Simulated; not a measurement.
# Fe2LuF2, HSE06: a self-consistent calculation at fixed positions

Program: an electronic-structure code (development build), plane waves with its own PAW datasets. The cell is a known structure type with other elements put in, then strained and with its atoms displaced. It was generated, and needn't be a real material.

## Input

Lengths are in Å, energies in eV and positions fractional. Keys for the starting density, mixing and convergence are left out.

```yaml
crystal:
  lattice:
    - [-0.010004, 3.653894, 0.016966]
    - [3.569932, -0.010004, -0.019171]
    - [1.805409, 1.799428, -4.924334]
  atoms:
    - { symbol: Fe, position: [0.765488, 0.232996, 0.467663], spin: 4.0 }
    - { symbol: Fe, position: [0.232163, 0.764151, 0.472098], spin: 4.0 }
    - { symbol: Lu, position: [0.91663, 0.001553, 0.999001] }
    - { symbol: F, position: [0.398447, 0.387429, 0.227896] }
    - { symbol: F, position: [0.649207, 0.592469, 0.778273] }
kpoints:
  mp_grid: { grid: [3, 3, 2], shift: [0, 0, 0] }
magnetization:
  spin_polarized: true
scf:
  occupations: { method: fermi_dirac }
hamiltonian:
  pseudopotentials: { kind: paw }
  xc: hse06
basis:
  ecutwfc: 420
```

## Result

The hybrid ran on the mesh above. Its free energy and density were then corrected to a 5×5×4 mesh, by adding the change that a PBE run showed between the two meshes.

- Free energy: -25304.5418 eV per cell, -5060.9084 eV per atom (its zero depends on the PAW datasets)
- Valence electrons: 71
- k-points at the start of the run: 10
- Spin: collinear
- Total spin moment of the cell: about 5.0 μB

Electrons near each atom are the smooth valence density's integral over a sphere (radii in Å: Fe 1.40, Lu 1.40, F 0.96). The spheres may overlap, only waves up to 11 Å⁻¹ are summed, and the values aren't ionic charges. The spin moments are the program's own, from other spheres that don't overlap.

| Atom | Electrons | Spin moment, μB |
|---|---|---|
| Fe 1 | 15.63 | 2.88 |
| Fe 2 | 15.67 | 2.87 |
| Lu 3 | 22.81 | -0.20 |
| F 4 | 6.79 | 0.01 |
| F 5 | 6.75 | 0.01 |

Long-wave Fourier components of the smooth valence density, as its integral over the cell times exp(-iG·r), in electrons:

| h k l | d, Å | Re | Im |
|---|---|---|---|
| 0 0 1 | 4.923 | -4.32 | -5.18 |
| 1 0 0 | 3.436 | 10.6 | 10.5 |
| 1 0 1 | 3.415 | 4.53 | 10.4 |
| 0 1 1 | 3.367 | 7.40 | -1.00 |
| 0 1 0 | 3.345 | 11.5 | -0.71 |
| 1 -1 0 | 2.560 | 2.80 | 5.86 |
| 1 1 1 | 2.546 | 3.18 | 2.46 |
| 0 0 2 | 2.461 | 24.5 | 7.98 |
| 1 0 -1 | 2.453 | 16.1 | 7.24 |
| 1 0 2 | 2.430 | 18.2 | 7.41 |
| 0 1 2 | 2.429 | 22.5 | 1.10 |
| 0 1 -1 | 2.404 | 17.3 | 0.45 |
| 1 -1 -1 | 2.285 | 30.7 | 3.57 |
| 1 1 2 | 2.263 | 31.2 | 14.2 |

This state isn't known to be the ground state. A hybrid can settle in a wrong state on a partly filled d or f shell, so these values are doubtful.
